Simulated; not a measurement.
# Cu2Te3Ga2, a composed functional: a self-consistent calculation at fixed positions

Program: an electronic-structure code (development build), plane waves with its own PAW datasets. The cell is a crystal's, with a point defect. It was generated, and needn't be a real material.

## Input

Lengths are in Å, energies in eV and positions fractional. Keys for the starting density, mixing and convergence are left out.

```yaml
crystal:
  lattice:
    - [0.090159, 5.974903, 0.158984]
    - [5.616056, 0.090159, 0.028209]
    - [2.825082, 2.874581, -5.714047]
  atoms:
    - { symbol: Cu, position: [0.027759, 0.999868, 0.013255] }
    - { symbol: Cu, position: [0.735134, 0.294325, 0.483371] }
    - { symbol: Te, position: [0.622746, 0.18601, 0.265307] }
    - { symbol: Te, position: [0.929427, 0.861646, 0.745845] }
    - { symbol: Te, position: [0.123151, 0.617516, 0.236641] }
    - { symbol: Ga, position: [0.469343, 0.523101, 0.009227] }
    - { symbol: Ga, position: [0.211696, 0.724388, 0.529847] }
kpoints:
  mp_grid: { grid: [4, 4, 3], shift: [0.5, 0.5, 0.0] }
magnetization:
  spin_polarized: false
scf:
  occupations: { method: fermi_dirac }
  lower_state_search: "off"
hamiltonian:
  pseudopotentials: { kind: paw }
  xc: { exchange: { pbe: 0.2, b88: 0.8 }, correlation: pbe }
basis:
  ecutwfc: 420
```

## Result

- Free energy: -41832.0840 eV per cell, -5976.0120 eV per atom (its zero depends on the PAW datasets)
- Energy extrapolated to zero smearing: -41832.0541 eV per cell
- Valence electrons: 112
- k-points at the start of the run: 24
- Spin: not polarised

Electrons near each atom are the smooth valence density's integral over a sphere (radii in Å: Cu 1.40, Te 1.40, Ga 1.40). The spheres may overlap, only waves up to 11 Å⁻¹ are summed, and the values aren't ionic charges.

| Atom | Electrons |
|---|---|
| Cu 1 | 18.52 |
| Cu 2 | 18.70 |
| Te 3 | 14.36 |
| Te 4 | 14.40 |
| Te 5 | 14.49 |
| Ga 6 | 12.26 |
| Ga 7 | 12.29 |

Long-wave Fourier components of the smooth valence density, as its integral over the cell times exp(-iG·r), in electrons:

| h k l | d, Å | Re | Im |
|---|---|---|---|
| 0 0 1 | 5.801 | -0.31 | -15.2 |
| 1 0 0 | 5.425 | 18.9 | 6.75 |
| 1 0 1 | 5.194 | 4.11 | -1.53 |
| 0 1 0 | 5.071 | 3.46 | 2.84 |
| 0 1 1 | 5.037 | -5.79 | 20.9 |
| 1 1 1 | 4.153 | 10.5 | -6.03 |
| 1 -1 0 | 4.027 | -11.3 | -15.0 |
| 1 1 0 | 3.449 | 54.9 | 29.2 |
| 1 -1 -1 | 3.356 | 47.1 | -19.8 |
| 1 0 -1 | 3.328 | 7.20 | -20.9 |
| 1 1 2 | 3.309 | 43.2 | -33.5 |
| 1 -1 1 | 3.263 | 46.8 | 33.6 |
| 0 1 -1 | 3.198 | 23.3 | -1.36 |
| 0 1 2 | 3.172 | 7.11 | -9.53 |

This state isn't known to be the ground state.
